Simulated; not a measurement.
# NiFe, PBEsol: a self-consistent calculation at fixed positions

Program: an electronic-structure code (development build), plane waves with its own PAW datasets. The cell is a known structure type with other elements put in, at an estimated volume, with no exact symmetry. It was generated, and needn't be a real material.

## Input

Lengths are in Å, energies in eV and positions fractional. Keys for the starting density, mixing and convergence are left out.

```yaml
crystal:
  lattice:
    - [2.45385173, 0.01709844, 0.10075989]
    - [-1.15016571, 2.19294556, -0.01471797]
    - [-0.17662969, 0.08277784, 3.85670057]
  atoms:
    - { symbol: Ni, position: [0.367678562, 0.650193611, 0.226718471], spin: 1.95, spin_axis: [0.87326, 0.03872, -0.48572] }
    - { symbol: Fe, position: [0.656087693, 0.321069428, 0.730974222], spin: 3.9, spin_axis: [-0.36142, 0.81939, 0.44494] }
kpoints:
  mp_grid: { grid: [8, 8, 5], shift: [0.0, 0.5, 0.0] }
magnetization:
  noncollinear: true
  spin_orbit: false
scf:
  occupations: { method: fermi_dirac }
hamiltonian:
  pseudopotentials: { kind: paw }
  xc: pbesol
basis:
  ecutwfc: 420
```

## Result

The moments were held by a constraint that the input above leaves out: spin_locking {"lock_directions": true}.

- Free energy: -10253.5827 eV per cell, -5126.7913 eV per atom (its zero depends on the PAW datasets)
- Energy extrapolated to zero smearing: -10253.5235 eV per cell
- Valence electrons: 34
- k-points at the start of the run: 160
- Spin: spinor wavefunctions
- Total spin moment of the cell: about (-0.7, 1.7, 0.9) μB

Electrons near each atom are the smooth valence density's integral over a sphere (radii in Å: Ni 1.38, Fe 1.40). The spheres may overlap, only waves up to 11 Å⁻¹ are summed, and the values aren't ionic charges. The spin moments are the program's own, under a smooth weight round each atom that overlaps its neighbours', so an atom can show some of a neighbour's spin and they needn't add up to the total.

| Atom | Electrons | Spin moment (x, y, z), μB |
|---|---|---|
| Ni 1 | 18.21 | -0.02, 0.04, 0.02 |
| Fe 2 | 16.22 | -0.71, 1.61, 0.88 |

Long-wave Fourier components of the smooth valence density, as its integral over the cell times exp(-iG·r), in electrons:

| h k l | d, Å | Re | Im |
|---|---|---|---|
| 0 0 1 | 3.859 | 0.66 | -2.07 |
| 0 1 0 | 2.200 | -10.5 | 0.89 |
| 1 0 0 | 2.183 | -12.6 | -0.74 |
| 1 -1 0 | 2.105 | -6.65 | 3.11 |
| 0 1 1 | 1.942 | 14.9 | 4.50 |
| 0 0 2 | 1.929 | -17.5 | -4.82 |
| 1 0 1 | 1.910 | -14.3 | 0.41 |
| 1 0 -1 | 1.890 | 13.3 | -4.11 |
| 0 1 -1 | 1.882 | -15.4 | -0.37 |
| 1 -1 -1 | 1.866 | -15.9 | 4.15 |
| 1 -1 1 | 1.831 | 16.0 | 0.25 |
| 0 1 2 | 1.477 | 7.26 | 1.04 |
| 1 0 2 | 1.455 | 7.40 | 2.93 |
| 1 -1 -2 | 1.439 | 3.25 | -3.39 |
